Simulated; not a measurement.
# B8Co6Sc2, r2SCAN: a self-consistent calculation at fixed positions

Program: an electronic-structure code (development build), plane waves with its own PAW datasets. The cell is a known structure type with other elements put in, then strained and with its atoms displaced. It was generated, and needn't be a real material.

## Input

Lengths are in Å, energies in eV and positions fractional. Keys for the starting density, mixing and convergence are left out.

```yaml
crystal:
  lattice:
    - [2.921356, 0.001878, -0.035474]
    - [1.456923, -5.760018, -0.034048]
    - [0.118063, -0.027151, -9.75463]
  atoms:
    - { symbol: B, position: [0.601164, 0.697872, 0.769987] }
    - { symbol: B, position: [0.391131, 0.29377, 0.236774] }
    - { symbol: Co, position: [0.148266, 0.620162, 0.392274] }
    - { symbol: Co, position: [0.922304, 0.413491, 0.892094] }
    - { symbol: Co, position: [0.833237, 0.392676, 0.627658] }
    - { symbol: Co, position: [0.244845, 0.596185, 0.120988] }
    - { symbol: B, position: [0.363229, 0.264637, 0.755152] }
    - { symbol: B, position: [0.58202, 0.763452, 0.265701] }
    - { symbol: Sc, position: [0.554504, 0.978403, 0.986063] }
    - { symbol: Sc, position: [0.446083, 0.982772, 0.520083] }
    - { symbol: B, position: [0.194691, 0.680152, 0.89241] }
    - { symbol: B, position: [0.905184, 0.305101, 0.399104] }
    - { symbol: B, position: [0.844216, 0.334713, 0.101022] }
    - { symbol: B, position: [0.169645, 0.677669, 0.588218] }
    - { symbol: Co, position: [0.068579, 0.954578, 0.745371] }
    - { symbol: Co, position: [0.94946, 0.043797, 0.25606] }
kpoints:
  mp_grid: { grid: [6, 3, 2], shift: [0.5, 0.5, 0.5] }
magnetization:
  spin_polarized: false
scf:
  occupations: { method: fermi_dirac }
  lower_state_search: "off"
hamiltonian:
  pseudopotentials: { kind: paw }
  xc: r2scan
basis:
  ecutwfc: 500
```

## Result

- Free energy: -36323.2432 eV per cell, -2270.2027 eV per atom (its zero depends on the PAW datasets)
- Energy extrapolated to zero smearing: -36323.0555 eV per cell
- Valence electrons: 148
- k-points at the start of the run: 18
- Spin: not polarised

Electrons near each atom are the smooth valence density's integral over a sphere (radii in Å: B 1.15, Co 1.39, Sc 1.40). The spheres may overlap, only waves up to 11 Å⁻¹ are summed, and the values aren't ionic charges.

| Atom | Electrons |
|---|---|
| B 1 | 3.16 |
| B 2 | 3.00 |
| Co 3 | 17.19 |
| Co 4 | 17.38 |
| Co 5 | 17.13 |
| Co 6 | 17.13 |
| B 7 | 2.94 |
| B 8 | 2.81 |
| Sc 9 | 9.64 |
| Sc 10 | 9.82 |
| B 11 | 3.20 |
| B 12 | 2.66 |
| B 13 | 2.88 |
| B 14 | 2.88 |
| Co 15 | 17.35 |
| Co 16 | 17.28 |

Long-wave Fourier components of the smooth valence density, as its integral over the cell times exp(-iG·r), in electrons:

| h k l | d, Å | Re | Im |
|---|---|---|---|
| 0 0 1 | 9.752 | -0.40 | 2.63 |
| 0 1 0 | 5.761 | -7.00 | 4.15 |
| 0 1 1 | 4.972 | 7.28 | -1.13 |
| 0 1 -1 | 4.948 | -14.7 | -1.47 |
| 0 0 2 | 4.876 | -12.4 | -0.11 |
| 0 1 2 | 3.732 | -20.6 | 3.75 |
| 0 1 -2 | 3.712 | -13.5 | 2.43 |
| 0 0 3 | 3.251 | 2.76 | 3.13 |
| 0 2 0 | 2.880 | 38.5 | 2.57 |
| 0 1 3 | 2.838 | 29.0 | 0.20 |
| 1 0 0 | 2.832 | 35.1 | -8.07 |
| 1 1 0 | 2.830 | 16.8 | -3.41 |
| 0 1 -3 | 2.824 | -22.2 | -7.51 |
| 0 2 1 | 2.767 | -35.9 | 5.15 |

This state isn't known to be the ground state.
